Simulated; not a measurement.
# TmZrO6SrV, revPBE: a self-consistent calculation at fixed positions

Program: an electronic-structure code (development build), plane waves with its own PAW datasets. The cell is a stack of two films. It was generated, and needn't be a real material.

## Input

Lengths are in Å, energies in eV and positions fractional. Keys for the starting density, mixing and convergence are left out.

```yaml
crystal:
  lattice:
    - [3.894399, 0.038285, -0.067511]
    - [0.038285, 3.938177, 0.028589]
    - [-0.151676, 0.064231, 8.373494]
  atoms:
    - { symbol: Tm, position: [0.737853, 0.480776, 0.107726], spin: 2.0 }
    - { symbol: Zr, position: [0.262682, 0.956368, 0.351033] }
    - { symbol: O, position: [0.743481, 0.952244, 0.345188] }
    - { symbol: O, position: [0.223696, 0.488965, 0.335438] }
    - { symbol: O, position: [0.257388, 0.975947, 0.123106] }
    - { symbol: Sr, position: [0.15957, 0.896998, 0.841844] }
    - { symbol: V, position: [0.67957, 0.407694, 0.629523], spin: 2.0 }
    - { symbol: O, position: [0.673876, 0.421627, 0.837342] }
    - { symbol: O, position: [0.190197, 0.413315, 0.628986] }
    - { symbol: O, position: [0.662203, 0.936409, 0.615574] }
kpoints:
  mp_grid: { grid: [5, 5, 2], shift: [0.5, 0.0, 0.5] }
magnetization:
  spin_polarized: true
scf:
  occupations: { method: fermi_dirac, width: 0.0289 }
hamiltonian:
  pseudopotentials: { kind: paw }
  xc: revpbe
basis:
  ecutwfc: 420
```

## Result

- Free energy: -26995.0736 eV per cell, -2699.5074 eV per atom (its zero depends on the PAW datasets)
- Energy extrapolated to zero smearing: -26995.0645 eV per cell
- Valence electrons: 94
- k-points at the start of the run: 25
- Spin: collinear
- Total spin moment of the cell: about 0.0 μB

Electrons near each atom are the smooth valence density's integral over a sphere (radii in Å: Tm 1.40, Zr 1.40, O 0.95, Sr 1.40, V 1.40). The spheres may overlap, only waves up to 11 Å⁻¹ are summed, and the values aren't ionic charges. The spin moments are the program's own, from other spheres that don't overlap.

| Atom | Electrons | Spin moment, μB |
|---|---|---|
| Tm 1 | 20.81 | -1.26 |
| Zr 2 | 11.28 | 0.00 |
| O 3 | 5.87 | 0.00 |
| O 4 | 5.86 | 0.00 |
| O 5 | 5.75 | 0.00 |
| Sr 6 | 8.14 | 0.01 |
| V 7 | 13.41 | 0.86 |
| O 8 | 5.77 | 0.01 |
| O 9 | 5.71 | -0.06 |
| O 10 | 5.70 | -0.04 |

Long-wave Fourier components of the smooth valence density, as its integral over the cell times exp(-iG·r), in electrons:

| h k l | d, Å | Re | Im |
|---|---|---|---|
| 0 0 1 | 8.369 | -0.54 | -6.86 |
| 0 0 2 | 4.184 | -8.19 | -15.9 |
| 0 1 0 | 3.937 | -13.0 | -2.85 |
| 1 0 0 | 3.892 | -5.58 | 12.9 |
| 0 1 1 | 3.584 | -3.94 | -1.96 |
| 1 0 -1 | 3.578 | 6.40 | 9.55 |
| 0 1 -1 | 3.542 | -14.1 | 4.93 |
| 1 0 1 | 3.482 | -1.12 | 5.89 |
| 1 0 -2 | 2.902 | -23.2 | -0.56 |
| 0 1 2 | 2.890 | -12.0 | 21.3 |
| 0 1 -2 | 2.846 | 6.18 | -22.5 |
| 1 0 2 | 2.800 | 21.4 | 10.9 |
| 1 1 0 | 2.796 | 9.30 | -19.1 |
| 0 0 3 | 2.790 | 7.50 | -7.32 |

This state isn't known to be the ground state. An open f shell has many self-consistent states, and a run often ends in a higher one.
